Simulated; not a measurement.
# PdAg3, PBEsol: a self-consistent calculation at fixed positions

Program: an electronic-structure code (development build), plane waves with its own PAW datasets. The cell is a known structure type with other elements put in, then strained and with its atoms displaced. It was generated, and needn't be a real material.

## Input

Lengths are in Å, energies in eV and positions fractional. Keys for the starting density, mixing and convergence are left out.

```yaml
crystal:
  lattice:
    - [3.966439, 0.000109, -0.002368]
    - [0.000109, 3.96974, 0.008335]
    - [-0.002368, 0.008335, 3.967735]
  atoms:
    - { symbol: Pd, position: [0.022472, 0.990763, 0.989516] }
    - { symbol: Ag, position: [0.988393, 0.514879, 0.495049] }
    - { symbol: Ag, position: [0.515233, 0.005298, 0.498636] }
    - { symbol: Ag, position: [0.52066, 0.507418, 0.969754] }
kpoints:
  mp_grid: { grid: [5, 5, 5], shift: [0.0, 0.0, 0.5] }
magnetization:
  spin_polarized: false
scf:
  occupations: { method: fermi_dirac }
  lower_state_search: "off"
hamiltonian:
  pseudopotentials: { kind: paw }
  xc: pbesol
basis:
  ecutwfc: 420
```

## Result

- Free energy: -29473.4427 eV per cell, -7368.3607 eV per atom (its zero depends on the PAW datasets)
- Energy extrapolated to zero smearing: -29473.4239 eV per cell
- Valence electrons: 75
- k-points at the start of the run: 63
- Spin: not polarised

Electrons near each atom are the smooth valence density's integral over a sphere (radii in Å: Pd 1.40, Ag 1.40). The spheres may overlap, only waves up to 11 Å⁻¹ are summed, and the values aren't ionic charges.

| Atom | Electrons |
|---|---|
| Pd 1 | 17.34 |
| Ag 2 | 18.24 |
| Ag 3 | 18.24 |
| Ag 4 | 18.25 |

Long-wave Fourier components of the smooth valence density, as its integral over the cell times exp(-iG·r), in electrons:

| h k l | d, Å | Re | Im |
|---|---|---|---|
| 0 1 0 | 3.970 | -0.87 | 2.40 |
| 0 0 1 | 3.968 | -1.21 | 3.14 |
| 1 0 0 | 3.966 | -0.91 | 2.47 |
| 0 1 1 | 2.812 | -0.95 | -0.80 |
| 1 0 -1 | 2.807 | -0.65 | -0.25 |
| 1 1 0 | 2.806 | -1.09 | -1.23 |
| 1 -1 0 | 2.806 | -1.03 | -4.42 |
| 1 0 1 | 2.804 | -0.96 | -3.84 |
| 0 1 -1 | 2.800 | -0.72 | 1.74 |
| 1 -1 -1 | 2.295 | 37.7 | -4.37 |
| 1 1 1 | 2.293 | 38.4 | -1.10 |
| 1 1 -1 | 2.289 | 37.5 | -6.70 |
| 1 -1 1 | 2.287 | 38.0 | 1.27 |
| 0 2 0 | 1.985 | 31.8 | -2.00 |

This state isn't known to be the ground state.
